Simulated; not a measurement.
# CaSb2O6, a composed functional: a self-consistent calculation at fixed positions

Program: an electronic-structure code (development build), plane waves with its own PAW datasets. The cell is a slab in vacuum. It was generated, and needn't be a real material.

## Input

Lengths are in Å, energies in eV and positions fractional. Keys for the starting density, mixing and convergence are left out.

```yaml
crystal:
  lattice:
    - [5.11366, 0.0, 0.0]
    - [-0.020775, -4.922539, 0.0]
    - [0.0, 0.0, 20.56308284]
  atoms:
    - { symbol: Ca, position: [0.069181, 0.964927, 0.42547631] }
    - { symbol: Sb, position: [0.083335, 0.491775, 0.58663786] }
    - { symbol: Sb, position: [0.599235, 0.452447, 0.50366869] }
    - { symbol: O, position: [0.455132, 0.31352, 0.41336214] }
    - { symbol: O, position: [0.913377, 0.326397, 0.5049461] }
    - { symbol: O, position: [0.338202, 0.350101, 0.56599179] }
    - { symbol: O, position: [0.772324, 0.684975, 0.56445929] }
    - { symbol: O, position: [0.753427, 0.731517, 0.42870838] }
    - { symbol: O, position: [0.204074, 0.72569, 0.51006858] }
kpoints:
  mp_grid: { grid: [4, 4, 1], shift: [0.0, 0.5, 0.0] }
magnetization:
  spin_polarized: false
scf:
  occupations: { method: gaussian, width: 0.022 }
  lower_state_search: "off"
hamiltonian:
  pseudopotentials: { kind: paw }
  xc: { exchange: { pbe: 0.12, rpw86: 0.88 }, correlation: lda }
efield:
  axis: 3
  dipole_correction: true
  amplitude: 0.04
basis:
  ecutwfc: 420
```

## Result

- Free energy: -18498.6321 eV per cell, -2055.4036 eV per atom (its zero depends on the PAW datasets)
- Energy extrapolated to zero smearing: -18498.6319 eV per cell
- Valence electrons: 76
- k-points at the start of the run: 8
- Spin: not polarised

Electrons near each atom are the smooth valence density's integral over a sphere (radii in Å: Ca 1.40, Sb 1.40, O 0.95). The spheres may overlap, only waves up to 11 Å⁻¹ are summed, and the values aren't ionic charges.

| Atom | Electrons |
|---|---|
| Ca 1 | 8.68 |
| Sb 2 | 14.87 |
| Sb 3 | 14.15 |
| O 4 | 5.45 |
| O 5 | 5.96 |
| O 6 | 6.25 |
| O 7 | 5.82 |
| O 8 | 5.54 |
| O 9 | 5.66 |

Long-wave Fourier components of the smooth valence density, as its integral over the cell times exp(-iG·r), in electrons:

| h k l | d, Å | Re | Im |
|---|---|---|---|
| 0 0 1 | 20.563 | -69.6 | 3.17 |
| 0 0 2 | 10.281 | 52.3 | -5.46 |
| 0 0 3 | 6.854 | -29.8 | 6.51 |
| 0 0 4 | 5.141 | 8.38 | -6.51 |
| 1 0 0 | 5.114 | 6.54 | 0.19 |
| 1 0 1 | 4.963 | -2.22 | 3.12 |
| 1 0 -1 | 4.963 | -8.28 | -5.05 |
| 0 1 0 | 4.923 | -26.9 | -0.70 |
| 0 1 1 | 4.787 | 25.4 | -9.72 |
| 0 1 -1 | 4.787 | 24.5 | 11.0 |
| 1 0 2 | 4.579 | -3.24 | -3.45 |
| 1 0 -2 | 4.579 | 7.01 | 9.38 |
| 0 1 2 | 4.440 | -20.5 | 17.2 |
| 0 1 -2 | 4.440 | -18.7 | -18.2 |

This state isn't known to be the ground state.
